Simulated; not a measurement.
# Ag, B3LYP5: a self-consistent calculation at fixed positions

Program: an electronic-structure code (development build), plane waves with its own PAW datasets. The system is an isolated atom, molecule or cluster in a periodic box.

## Input

Lengths are in Å, energies in eV and positions fractional. Keys for the starting density, mixing and convergence are left out.

```yaml
crystal:
  lattice:
    - [8.63948, 0.0, 0.0]
    - [0.0, 8.263048, 0.0]
    - [0.0, 0.0, 8.672172]
  atoms:
    - { symbol: Ag, position: [0.5, 0.5, 0.5], spin: 1.0 }
kpoints:
  mp_grid: { grid: [1, 1, 1], shift: [0, 0, 0] }
magnetization:
  spin_polarized: true
scf:
  occupations: { method: fermi_dirac }
hamiltonian:
  pseudopotentials: { kind: paw }
  xc: b3lyp5
basis:
  ecutwfc: 420
```

## Result

- Free energy: -7596.7583 eV per cell, -7596.7583 eV per atom (its zero depends on the PAW datasets)
- Energy extrapolated to zero smearing: -7596.7582 eV per cell
- Valence electrons: 19
- k-points at the start of the run: 1
- Spin: collinear
- Total spin moment of the cell: about 1.0 μB

Electrons near each atom are the smooth valence density's integral over a sphere (radii in Å: Ag 1.40). The spheres may overlap, only waves up to 11 Å⁻¹ are summed, and the values aren't ionic charges. The spin moments are the program's own, from other spheres that don't overlap.

| Atom | Electrons | Spin moment, μB |
|---|---|---|
| Ag 1 | 17.80 | 0.98 |

Long-wave Fourier components of the smooth valence density, as its integral over the cell times exp(-iG·r), in electrons:

| h k l | d, Å | Re | Im |
|---|---|---|---|
| 0 0 1 | 8.672 | -18.0 | 0.00 |
| 1 0 0 | 8.639 | -17.9 | 0.00 |
| 0 1 0 | 8.263 | -17.9 | 0.00 |
| 1 0 1 | 6.121 | 17.0 | 0.00 |
| 1 0 -1 | 6.121 | 17.0 | 0.00 |
| 0 1 1 | 5.982 | 16.9 | 0.00 |
| 0 1 -1 | 5.982 | 16.9 | 0.00 |
| 1 1 0 | 5.971 | 16.9 | 0.00 |
| 1 -1 0 | 5.971 | 16.9 | 0.00 |
| 1 1 1 | 4.918 | -16.1 | 0.00 |
| 1 1 -1 | 4.918 | -16.1 | 0.00 |
| 1 -1 1 | 4.918 | -16.1 | 0.00 |
| 1 -1 -1 | 4.918 | -16.1 | 0.00 |
| 0 0 2 | 4.336 | 15.4 | 0.00 |

This state isn't known to be the ground state.
